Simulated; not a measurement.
# F12Cu2Sn2, a composed functional: a self-consistent calculation at fixed positions

Program: an electronic-structure code (development build), plane waves with its own PAW datasets. The cell is a slab in vacuum. It was generated, and needn't be a real material.

## Input

Lengths are in Å, energies in eV and positions fractional. Keys for the starting density, mixing and convergence are left out.

```yaml
crystal:
  lattice:
    - [5.144858, 0.0, 0.0]
    - [2.582146, 4.862562, 0.0]
    - [0.0, 0.0, 15.765582]
  atoms:
    - { symbol: F, position: [0.665384, 0.984363, 0.239276] }
    - { symbol: F, position: [0.302309, 0.696905, 0.505284] }
    - { symbol: F, position: [0.044812, 0.110098, 0.130041] }
    - { symbol: F, position: [0.615211, 0.837791, 0.400331] }
    - { symbol: F, position: [0.496999, 0.187108, 0.064443] }
    - { symbol: F, position: [0.120215, 0.881365, 0.340363] }
    - { symbol: F, position: [0.99854, 0.7385, 0.01103] }
    - { symbol: F, position: [0.637244, 0.43465, 0.29508] }
    - { symbol: F, position: [0.670199, 0.642041, 0.126941] }
    - { symbol: F, position: [0.301499, 0.325012, 0.397544] }
    - { symbol: F, position: [0.213014, 0.547576, 0.173091] }
    - { symbol: F, position: [0.825639, 0.277577, 0.452988] }
    - { symbol: Cu, position: [0.166987, 0.213779, 0.255702] }
    - { symbol: Cu, position: [0.845753, 0.866565, 0.533808] }
    - { symbol: Sn, position: [0.836956, 0.860897, 0.133611] }
    - { symbol: Sn, position: [0.473198, 0.558315, 0.396881] }
kpoints:
  mp_grid: { grid: [4, 4, 1], shift: [0.5, 0.0, 0.0] }
magnetization:
  spin_polarized: false
scf:
  occupations: { method: fermi_dirac }
  lower_state_search: "off"
hamiltonian:
  pseudopotentials: { kind: paw }
  xc: { exchange: { pbe: 0.22, slater: 0.78 }, correlation: vwn5 }
basis:
  ecutwfc: 420
```

## Result

- Free energy: -34584.9547 eV per cell, -2161.5597 eV per atom (its zero depends on the PAW datasets)
- Energy extrapolated to zero smearing: -34584.6869 eV per cell
- Valence electrons: 150
- k-points at the start of the run: 8
- Spin: not polarised

Electrons near each atom are the smooth valence density's integral over a sphere (radii in Å: F 0.96, Cu 1.40, Sn 1.40). The spheres may overlap, only waves up to 11 Å⁻¹ are summed, and the values aren't ionic charges.

| Atom | Electrons |
|---|---|
| F 1 | 6.73 |
| F 2 | 6.73 |
| F 3 | 6.59 |
| F 4 | 6.66 |
| F 5 | 6.50 |
| F 6 | 6.64 |
| F 7 | 6.53 |
| F 8 | 6.78 |
| F 9 | 6.76 |
| F 10 | 6.73 |
| F 11 | 6.63 |
| F 12 | 6.68 |
| Cu 13 | 17.65 |
| Cu 14 | 17.72 |
| Sn 15 | 13.17 |
| Sn 16 | 13.52 |

Long-wave Fourier components of the smooth valence density, as its integral over the cell times exp(-iG·r), in electrons:

| h k l | d, Å | Re | Im |
|---|---|---|---|
| 0 0 1 | 15.766 | -24.4 | -82.1 |
| 0 0 2 | 7.883 | 8.82 | -5.95 |
| 0 0 3 | 5.255 | -20.7 | -12.1 |
| 0 1 0 | 4.863 | 10.9 | 13.4 |
| 0 1 1 | 4.647 | -7.32 | -9.38 |
| 0 1 -1 | 4.647 | 13.5 | -6.61 |
| 1 1 0 | 4.551 | -1.20 | 20.9 |
| 1 0 0 | 4.544 | 8.47 | 7.80 |
| 1 1 1 | 4.373 | -21.1 | 7.47 |
| 1 1 -1 | 4.373 | -10.5 | -2.88 |
| 1 0 1 | 4.366 | 1.31 | -1.54 |
| 1 0 -1 | 4.366 | 15.6 | -3.23 |
| 0 1 2 | 4.138 | 12.4 | 11.7 |
| 0 1 -2 | 4.138 | -9.52 | 45.0 |

This state isn't known to be the ground state.
